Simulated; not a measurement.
# Na2RbF6Mo, a composed functional: a self-consistent calculation at fixed positions

Program: an electronic-structure code (development build), plane waves with its own PAW datasets. The cell is a known structure type with other elements put in, at an estimated volume. It was generated, and needn't be a real material.

## Input

Lengths are in Å, energies in eV and positions fractional. Keys for the starting density, mixing and convergence are left out.

```yaml
crystal:
  lattice:
    - [0.0, 4.139348, 4.139348]
    - [4.139348, 0.0, 4.139348]
    - [4.139348, 4.139348, 0.0]
  atoms:
    - { symbol: Na, position: [0.25, 0.25, 0.25] }
    - { symbol: Na, position: [0.75, 0.75, 0.75] }
    - { symbol: Rb, position: [0.5, 0.5, 0.5] }
    - { symbol: F, position: [0.76, 0.24, 0.24] }
    - { symbol: F, position: [0.24, 0.76, 0.24] }
    - { symbol: F, position: [0.24, 0.76, 0.76] }
    - { symbol: F, position: [0.76, 0.24, 0.76] }
    - { symbol: F, position: [0.24, 0.24, 0.76] }
    - { symbol: F, position: [0.76, 0.76, 0.24] }
    - { symbol: Mo, position: [0.0, 0.0, 0.0] }
kpoints:
  mp_grid: { grid: [2, 2, 2], shift: [0, 0, 0] }
magnetization:
  spin_polarized: false
scf:
  occupations: { method: fermi_dirac }
hamiltonian:
  pseudopotentials: { kind: paw }
  xc:
    exchange: pbe
    correlation: pbe
    exx: { coeff: 0.208, omega: 0.215 }
total_charge: 1
basis:
  ecutwfc: 420
```

## Result

The hybrid ran on the mesh above. Its free energy and density were then corrected to a 4×4×4 mesh, by adding the change that a PBE run showed between the two meshes.

- Free energy: -16057.7783 eV per cell, -1605.7778 eV per atom (its zero depends on the PAW datasets)
- Valence electrons: 82
- k-points at the start of the run: 3
- Spin: not polarised

Electrons near each atom are the smooth valence density's integral over a sphere (radii in Å: Na 1.40, Rb 1.40, F 0.96, Mo 1.40). The spheres may overlap, only waves up to 11 Å⁻¹ are summed, and the values aren't ionic charges.

| Atom | Electrons |
|---|---|
| Na 1 | 8.05 |
| Na 2 | 8.05 |
| Rb 3 | 8.12 |
| F 4 | 6.77 |
| F 5 | 6.77 |
| F 6 | 6.77 |
| F 7 | 6.77 |
| F 8 | 6.77 |
| F 9 | 6.77 |
| Mo 10 | 12.92 |

Long-wave Fourier components of the smooth valence density, as its integral over the cell times exp(-iG·r), in electrons:

| h k l | d, Å | Re | Im |
|---|---|---|---|
| 0 0 1 | 4.780 | 6.34 | 0.00 |
| 0 1 0 | 4.780 | 6.34 | 0.00 |
| 1 0 0 | 4.780 | 6.34 | 0.00 |
| 1 1 1 | 4.780 | 6.34 | 0.00 |
| 0 1 1 | 4.139 | 13.4 | 0.00 |
| 1 0 1 | 4.139 | 13.4 | 0.00 |
| 1 1 0 | 4.139 | 13.4 | 0.00 |
| 0 1 -1 | 2.927 | 13.9 | 0.00 |
| 1 0 -1 | 2.927 | 13.9 | 0.00 |
| 1 1 2 | 2.927 | 13.9 | 0.00 |
| 1 2 1 | 2.927 | 13.9 | 0.00 |
| 1 -1 0 | 2.927 | 13.9 | 0.00 |
| 2 1 1 | 2.927 | 13.9 | 0.00 |
| 0 1 2 | 2.496 | 2.31 | 0.00 |

This state isn't known to be the ground state.
